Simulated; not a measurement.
# Bi2LaIO4, LDA: a self-consistent calculation at fixed positions

Program: an electronic-structure code (development build), plane waves with its own PAW datasets. The cell is a known structure type with other elements put in, then strained and with its atoms displaced. It was generated, and needn't be a real material.

## Input

Lengths are in Å, energies in eV and positions fractional. Keys for the starting density, mixing and convergence are left out.

```yaml
crystal:
  lattice:
    - [3.87915, 0.013957, 0.009265]
    - [0.013957, 3.851459, -0.014681]
    - [0.022489, -0.035634, 9.36888]
  atoms:
    - { symbol: Bi, position: [0.489215, 0.447121, 0.728428] }
    - { symbol: Bi, position: [0.466208, 0.490609, 0.272233] }
    - { symbol: La, position: [0.966635, 0.989005, 0.015134] }
    - { symbol: I, position: [0.008004, 0.976839, 0.507871] }
    - { symbol: O, position: [0.483469, 0.036613, 0.862475] }
    - { symbol: O, position: [0.012291, 0.513865, 0.842288] }
    - { symbol: O, position: [0.523327, 0.003201, 0.163466] }
    - { symbol: O, position: [0.96533, 0.490017, 0.156564] }
kpoints:
  mp_grid: { grid: [5, 5, 2], shift: [0.5, 0.0, 0.5] }
magnetization:
  spin_polarized: false
scf:
  occupations: { method: fermi_dirac }
  lower_state_search: "off"
hamiltonian:
  pseudopotentials: { kind: paw }
  xc: lda
basis:
  ecutwfc: 420
```

## Result

- Free energy: -39829.3270 eV per cell, -4978.6659 eV per atom (its zero depends on the PAW datasets)
- Energy extrapolated to zero smearing: -39829.3270 eV per cell
- Valence electrons: 82
- k-points at the start of the run: 25
- Spin: not polarised

Electrons near each atom are the smooth valence density's integral over a sphere (radii in Å: Bi 1.40, La 1.40, I 1.40, O 0.95). The spheres may overlap, only waves up to 11 Å⁻¹ are summed, and the values aren't ionic charges.

| Atom | Electrons |
|---|---|
| Bi 1 | 12.90 |
| Bi 2 | 12.85 |
| La 3 | 8.48 |
| I 4 | 15.15 |
| O 5 | 5.71 |
| O 6 | 5.66 |
| O 7 | 5.74 |
| O 8 | 5.73 |

Long-wave Fourier components of the smooth valence density, as the integral over the cell of the density times exp(-iG·r), in electrons:

| h k l | d, Å | Re | Im |
|---|---|---|---|
| 0 0 1 | 9.369 | 3.25 | -0.60 |
| 0 0 2 | 4.684 | -8.57 | -1.97 |
| 1 0 0 | 3.879 | -1.35 | -1.18 |
| 0 1 0 | 3.851 | -1.12 | -2.70 |
| 1 0 1 | 3.590 | -3.05 | 2.91 |
| 1 0 -1 | 3.578 | -5.13 | 2.03 |
| 0 1 -1 | 3.572 | -5.83 | -1.49 |
| 0 1 1 | 3.553 | -0.81 | -1.66 |
| 0 0 3 | 3.123 | -17.2 | 2.35 |
| 1 0 2 | 2.995 | 30.8 | -0.27 |
| 0 1 -2 | 2.986 | 29.3 | 6.23 |
| 1 0 -2 | 2.981 | 25.3 | 4.08 |
| 0 1 2 | 2.964 | 29.0 | 3.16 |
| 1 1 0 | 2.743 | 9.36 | 7.26 |

This state isn't known to be the ground state.
